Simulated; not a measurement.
# N2Ag2O2C2, PBEsol: a self-consistent calculation at fixed positions

Program: an electronic-structure code (development build), plane waves with its own PAW datasets. The cell is strained, with displaced atoms. It was generated, and needn't be a real material.

## Input

Lengths are in Å, energies in eV and positions fractional. Keys for the starting density, mixing and convergence are left out.

```yaml
crystal:
  lattice:
    - [5.450013, -0.018372, 0.073794]
    - [-0.02139, 6.403226, 0.056403]
    - [0.046059, 0.030237, 3.423684]
  atoms:
    - { symbol: "N", position: [0.789556, 0.24975, 0.211222] }
    - { symbol: "N", position: [0.221211, 0.758476, 0.773335] }
    - { symbol: Ag, position: [0.984773, 0.998545, 0.009367] }
    - { symbol: Ag, position: [0.997967, 0.512103, 0.97208] }
    - { symbol: O, position: [0.366517, 0.260395, 0.45202] }
    - { symbol: O, position: [0.618174, 0.759066, 0.557596] }
    - { symbol: C, position: [0.559239, 0.25497, 0.304737] }
    - { symbol: C, position: [0.423474, 0.742924, 0.670631] }
kpoints:
  mp_grid: { grid: [4, 3, 5], shift: [0.0, 0.0, 0.0] }
magnetization:
  spin_polarized: false
scf:
  occupations: { method: fermi_dirac, width: 0.0702 }
  lower_state_search: "off"
hamiltonian:
  pseudopotentials: { kind: paw }
  xc: pbesol
total_charge: -2
basis:
  ecutwfc: 420
```

## Result

- Free energy: -17394.8505 eV per cell, -2174.3563 eV per atom (its zero depends on the PAW datasets)
- Energy extrapolated to zero smearing: -17394.8286 eV per cell
- Valence electrons: 70
- k-points at the start of the run: 31
- Spin: not polarised

Electrons near each atom are the smooth valence density's integral over a sphere (radii in Å: N 1.02, Ag 1.40, O 0.95, C 1.06). The spheres may overlap, only waves up to 11 Å⁻¹ are summed, and the values aren't ionic charges.

| Atom | Electrons |
|---|---|
| N 1 | 5.27 |
| N 2 | 5.58 |
| Ag 3 | 18.28 |
| Ag 4 | 18.26 |
| O 5 | 6.07 |
| O 6 | 6.16 |
| C 7 | 5.61 |
| C 8 | 6.26 |

Long-wave Fourier components of the smooth valence density, as its integral over the cell times exp(-iG·r), in electrons:

| h k l | d, Å | Re | Im |
|---|---|---|---|
| 0 1 0 | 6.402 | 0.00 | 1.45 |
| 1 0 0 | 5.448 | 21.5 | 1.07 |
| 1 -1 0 | 4.164 | -2.87 | 0.71 |
| 1 1 0 | 4.135 | 3.30 | 2.31 |
| 0 0 1 | 3.422 | 17.7 | 1.81 |
| 0 2 0 | 3.201 | 5.51 | -0.35 |
| 0 1 1 | 3.041 | -13.4 | -2.15 |
| 0 1 -1 | 2.996 | 13.9 | 3.11 |
| 1 0 1 | 2.934 | 38.2 | 3.33 |
| 1 0 -1 | 2.863 | 25.6 | 1.02 |
| 1 -2 0 | 2.769 | 31.4 | 4.01 |
| 1 2 0 | 2.752 | 31.8 | -0.39 |
| 2 0 0 | 2.724 | 19.8 | 3.15 |
| 1 1 1 | 2.679 | 9.84 | -0.64 |

This state isn't known to be the ground state.
